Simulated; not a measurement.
# Ni4W, r2SCAN: a self-consistent calculation at fixed positions

Program: an electronic-structure code (development build), plane waves with its own PAW datasets. The cell is disordered. It was generated, and needn't be a real material.

## Input

Lengths are in Å, energies in eV and positions fractional. Keys for the starting density, mixing and convergence are left out.

```yaml
crystal:
  lattice:
    - [4.24728, 0.097106, 0.850072]
    - [-0.796672, 4.011812, 0.389744]
    - [0.127233, -0.504046, 3.680275]
  atoms:
    - { symbol: Ni, position: [0.104113, 0.683118, 0.4209] }
    - { symbol: Ni, position: [0.438334, 0.301001, 0.322441] }
    - { symbol: Ni, position: [0.615633, 0.557172, 0.794447] }
    - { symbol: Ni, position: [0.663666, 0.850098, 0.300902] }
    - { symbol: W, position: [0.051766, 0.262728, 0.916574] }
kpoints:
  mp_grid: { grid: [4, 5, 5], shift: [0.5, 0.5, 0.5] }
magnetization:
  spin_polarized: false
scf:
  occupations: { method: fermi_dirac }
  lower_state_search: "off"
hamiltonian:
  pseudopotentials: { kind: paw }
  xc: r2scan
basis:
  ecutwfc: 500
```

## Result

- Free energy: -33775.0175 eV per cell, -6755.0035 eV per atom (its zero depends on the PAW datasets)
- Energy extrapolated to zero smearing: -33774.9239 eV per cell
- Valence electrons: 86
- k-points at the start of the run: 50
- Spin: not polarised

Electrons near each atom are the smooth valence density's integral over a sphere (radii in Å: Ni 1.38, W 1.40). The spheres may overlap, only waves up to 11 Å⁻¹ are summed, and the values aren't ionic charges.

| Atom | Electrons |
|---|---|
| Ni 1 | 18.11 |
| Ni 2 | 18.49 |
| Ni 3 | 18.37 |
| Ni 4 | 18.28 |
| W 5 | 12.40 |

Long-wave Fourier components of the smooth valence density, as the integral over the cell of the density times exp(-iG·r), in electrons:

| h k l | d, Å | Re | Im |
|---|---|---|---|
| 1 0 0 | 4.178 | -12.3 | 5.12 |
| 0 1 0 | 4.062 | -17.2 | 7.63 |
| 0 0 1 | 3.621 | -12.4 | -15.7 |
| 1 -1 0 | 3.147 | 17.1 | -1.94 |
| 1 0 1 | 3.096 | -3.58 | 13.1 |
| 1 1 0 | 2.724 | -7.38 | 9.36 |
| 0 1 -1 | 2.719 | -3.12 | 0.45 |
| 0 1 1 | 2.687 | 3.59 | -25.3 |
| 1 -1 1 | 2.613 | 10.2 | 15.0 |
| 1 0 -1 | 2.479 | 5.14 | 0.66 |
| 1 1 1 | 2.335 | 30.7 | -7.68 |
| 1 -1 -1 | 2.192 | 6.62 | 3.40 |
| 2 0 0 | 2.089 | 10.1 | -25.7 |
| 1 1 -1 | 2.047 | -24.8 | -33.4 |

This state isn't known to be the ground state. Spin polarisation was switched off, and a magnetic state may lie much lower.
